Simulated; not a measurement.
# PdCrF4, a composed functional: a self-consistent calculation at fixed positions

Program: an electronic-structure code (development build), plane waves with its own PAW datasets. The cell is a known structure type with other elements put in, at an estimated volume. It was generated, and needn't be a real material.

## Input

Lengths are in Å, energies in eV and positions fractional. Keys for the starting density, mixing and convergence are left out.

```yaml
crystal:
  lattice:
    - [3.38951186, 0.0, 0.0]
    - [0.0, 3.38951186, 0.0]
    - [0.0, 0.0, 5.96726575]
  atoms:
    - { symbol: Pd, position: [0.0, 0.0, 0.0], spin: 1.0 }
    - { symbol: Cr, position: [0.5, 0.5, 0.5], spin: -3.0 }
    - { symbol: F, position: [0.5, 0.0, 0.5] }
    - { symbol: F, position: [0.0, 0.5, 0.5] }
    - { symbol: F, position: [0.5, 0.5, 0.21] }
    - { symbol: F, position: [0.5, 0.5, 0.79] }
kpoints:
  mp_grid: { grid: [5, 5, 3], shift: [0, 0, 0] }
magnetization:
  spin_polarized: true
scf:
  occupations: { method: fermi_dirac }
hamiltonian:
  pseudopotentials: { kind: paw }
  xc:
    exchange: pbe
    correlation: pbe
    exx: { coeff: 0.47, omega: 0.331 }
basis:
  ecutwfc: 420
```

## Result

- Free energy: -13585.7687 eV per cell, -2264.2948 eV per atom (its zero depends on the PAW datasets)
- Energy extrapolated to zero smearing: -13585.7687 eV per cell
- Valence electrons: 60
- k-points at the start of the run: 12
- Spin: collinear
- Total spin moment of the cell: about -2.0 μB

Electrons near each atom are the smooth valence density's integral over a sphere (radii in Å: Pd 1.40, Cr 1.40, F 0.96). The spheres may overlap, only waves up to 11 Å⁻¹ are summed, and the values aren't ionic charges. The spin moments are the program's own, from other spheres that don't overlap.

| Atom | Electrons | Spin moment, μB |
|---|---|---|
| Pd 1 | 16.66 | 0.92 |
| Cr 2 | 17.71 | -2.19 |
| F 3 | 7.06 | -0.05 |
| F 4 | 7.06 | -0.05 |
| F 5 | 6.86 | -0.01 |
| F 6 | 6.86 | -0.01 |

Long-wave Fourier components of the smooth valence density, as its integral over the cell times exp(-iG·r), in electrons:

| h k l | d, Å | Re | Im |
|---|---|---|---|
| 0 0 1 | 5.967 | -6.37 | 0.00 |
| 0 1 0 | 3.389 | -8.92 | 0.00 |
| 1 0 0 | 3.389 | -8.92 | 0.00 |
| 0 0 2 | 2.984 | 22.0 | 0.00 |
| 0 1 1 | 2.947 | 17.9 | 0.00 |
| 0 1 -1 | 2.947 | 17.9 | 0.00 |
| 1 0 1 | 2.947 | 17.9 | 0.00 |
| 1 0 -1 | 2.947 | 17.9 | 0.00 |
| 1 1 0 | 2.397 | 17.5 | 0.00 |
| 1 -1 0 | 2.397 | 17.5 | 0.00 |
| 0 1 2 | 2.240 | 9.30 | 0.00 |
| 0 1 -2 | 2.240 | 9.30 | 0.00 |
| 1 0 2 | 2.240 | 9.30 | 0.00 |
| 1 0 -2 | 2.240 | 9.30 | 0.00 |

This state isn't known to be the ground state.
